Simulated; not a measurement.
# ScSe, r2SCAN: a self-consistent calculation at fixed positions

Program: an electronic-structure code (development build), plane waves with its own PAW datasets. The cell is a known structure type with other elements put in, at an estimated volume. It was generated, and needn't be a real material.

## Input

Lengths are in Å, energies in eV and positions fractional. Keys for the starting density, mixing and convergence are left out.

```yaml
crystal:
  lattice:
    - [0.0, 2.66508, 2.66508]
    - [2.66508, 0.0, 2.66508]
    - [2.66508, 2.66508, 0.0]
  atoms:
    - { symbol: Sc, position: [0.5, 0.5, 0.5] }
    - { symbol: Se, position: [0.0, 0.0, 0.0] }
kpoints:
  mp_grid: { grid: [6, 6, 6], shift: [0.0, 0.0, 0.0] }
magnetization:
  spin_polarized: false
scf:
  occupations: { method: fermi_dirac, width: 0.0338 }
  lower_state_search: "off"
hamiltonian:
  pseudopotentials: { kind: paw }
  xc: r2scan
basis:
  ecutwfc: 500
```

## Result

- Free energy: -7622.2914 eV per cell, -3811.1457 eV per atom (its zero depends on the PAW datasets)
- Energy extrapolated to zero smearing: -7622.2892 eV per cell
- Valence electrons: 27
- k-points at the start of the run: 16
- Spin: not polarised

Electrons near each atom are the smooth valence density's integral over a sphere (radii in Å: Sc 1.40, Se 1.40). The spheres may overlap, only waves up to 11 Å⁻¹ are summed, and the values aren't ionic charges.

| Atom | Electrons |
|---|---|
| Sc 1 | 9.70 |
| Se 2 | 15.43 |

Long-wave Fourier components of the smooth valence density, as its integral over the cell times exp(-iG·r), in electrons:

| h k l | d, Å | Re | Im |
|---|---|---|---|
| 1 1 1 | 3.077 | 4.67 | 0.00 |
| 0 1 0 | 3.077 | 4.67 | 0.00 |
| 1 0 0 | 3.077 | 4.67 | 0.00 |
| 0 0 1 | 3.077 | 4.67 | 0.00 |
| 0 1 1 | 2.665 | 15.7 | 0.00 |
| 1 0 1 | 2.665 | 15.7 | 0.00 |
| 1 1 0 | 2.665 | 15.7 | 0.00 |
| 1 -1 0 | 1.885 | 11.0 | 0.00 |
| 1 2 1 | 1.885 | 11.0 | 0.00 |
| 2 1 1 | 1.885 | 11.0 | 0.00 |
| 0 1 -1 | 1.885 | 11.0 | 0.00 |
| 1 0 -1 | 1.885 | 11.0 | 0.00 |
| 1 1 2 | 1.885 | 11.0 | 0.00 |
| 0 2 1 | 1.607 | 3.24 | 0.00 |

This state isn't known to be the ground state.
